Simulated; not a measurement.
# Dy4As4Te4, PBE: a self-consistent calculation at fixed positions

Program: an electronic-structure code (development build), plane waves with its own PAW datasets. The cell is strained, with displaced atoms. It was generated, and needn't be a real material.

## Input

Lengths are in Å, energies in eV and positions fractional. Keys for the starting density, mixing and convergence are left out.

```yaml
crystal:
  lattice:
    - [7.455095, 0.073316, 0.042463]
    - [0.039368, 4.207363, 0.045933]
    - [0.055685, 0.112176, 9.965945]
  atoms:
    - { symbol: Dy, position: [0.221863, 0.270321, 0.35638] }
    - { symbol: Dy, position: [0.266208, 0.776353, 0.837558] }
    - { symbol: Dy, position: [0.705738, 0.258621, 0.142922] }
    - { symbol: Dy, position: [0.768424, 0.688098, 0.653864] }
    - { symbol: As, position: [0.066795, 0.242108, 0.040399] }
    - { symbol: As, position: [0.39698, 0.75222, 0.52616] }
    - { symbol: As, position: [0.625504, 0.236882, 0.461823] }
    - { symbol: As, position: [0.883711, 0.785191, 0.973367] }
    - { symbol: Te, position: [0.107538, 0.249009, 0.635343] }
    - { symbol: Te, position: [0.459453, 0.723276, 0.150918] }
    - { symbol: Te, position: [0.603425, 0.254294, 0.84843] }
    - { symbol: Te, position: [0.937453, 0.735379, 0.349266] }
kpoints:
  mp_grid: { grid: [3, 4, 2], shift: [0.0, 0.0, 0.5] }
magnetization:
  spin_polarized: false
scf:
  occupations: { method: fermi_dirac }
  lower_state_search: "off"
hamiltonian:
  pseudopotentials: { kind: paw }
  xc: pbe
basis:
  ecutwfc: 420
```

## Result

- Free energy: -89762.7852 eV per cell, -7480.2321 eV per atom (its zero depends on the PAW datasets)
- Energy extrapolated to zero smearing: -89761.2612 eV per cell
- Valence electrons: 204
- k-points at the start of the run: 12
- Spin: not polarised

Electrons near each atom are the smooth valence density's integral over a sphere (radii in Å: Dy 1.40, As 1.40, Te 1.40). The spheres may overlap, only waves up to 11 Å⁻¹ are summed, and the values aren't ionic charges.

| Atom | Electrons |
|---|---|
| Dy 1 | 17.92 |
| Dy 2 | 17.81 |
| Dy 3 | 18.04 |
| Dy 4 | 17.87 |
| As 5 | 13.98 |
| As 6 | 13.92 |
| As 7 | 13.88 |
| As 8 | 13.99 |
| Te 9 | 14.21 |
| Te 10 | 14.26 |
| Te 11 | 14.20 |
| Te 12 | 14.16 |

Long-wave Fourier components of the smooth valence density, as its integral over the cell times exp(-iG·r), in electrons:

| h k l | d, Å | Re | Im |
|---|---|---|---|
| 0 0 1 | 9.964 | -2.07 | -1.13 |
| 1 0 0 | 7.454 | -0.28 | 6.27 |
| 1 0 1 | 6.000 | 7.79 | 10.1 |
| 1 0 -1 | 5.937 | 3.73 | 9.63 |
| 0 0 2 | 4.982 | 11.6 | -1.67 |
| 0 1 0 | 4.206 | -5.07 | -1.76 |
| 1 0 2 | 4.163 | 28.2 | 7.51 |
| 1 0 -2 | 4.121 | -20.2 | 0.05 |
| 0 1 1 | 3.906 | -13.5 | 2.13 |
| 0 1 -1 | 3.845 | 26.2 | -1.59 |
| 2 0 0 | 3.727 | -19.2 | -12.4 |
| 1 1 0 | 3.693 | 3.58 | -6.81 |
| 1 -1 0 | 3.634 | -0.07 | -2.99 |
| 2 0 1 | 3.503 | 11.5 | -13.3 |

This state isn't known to be the ground state.
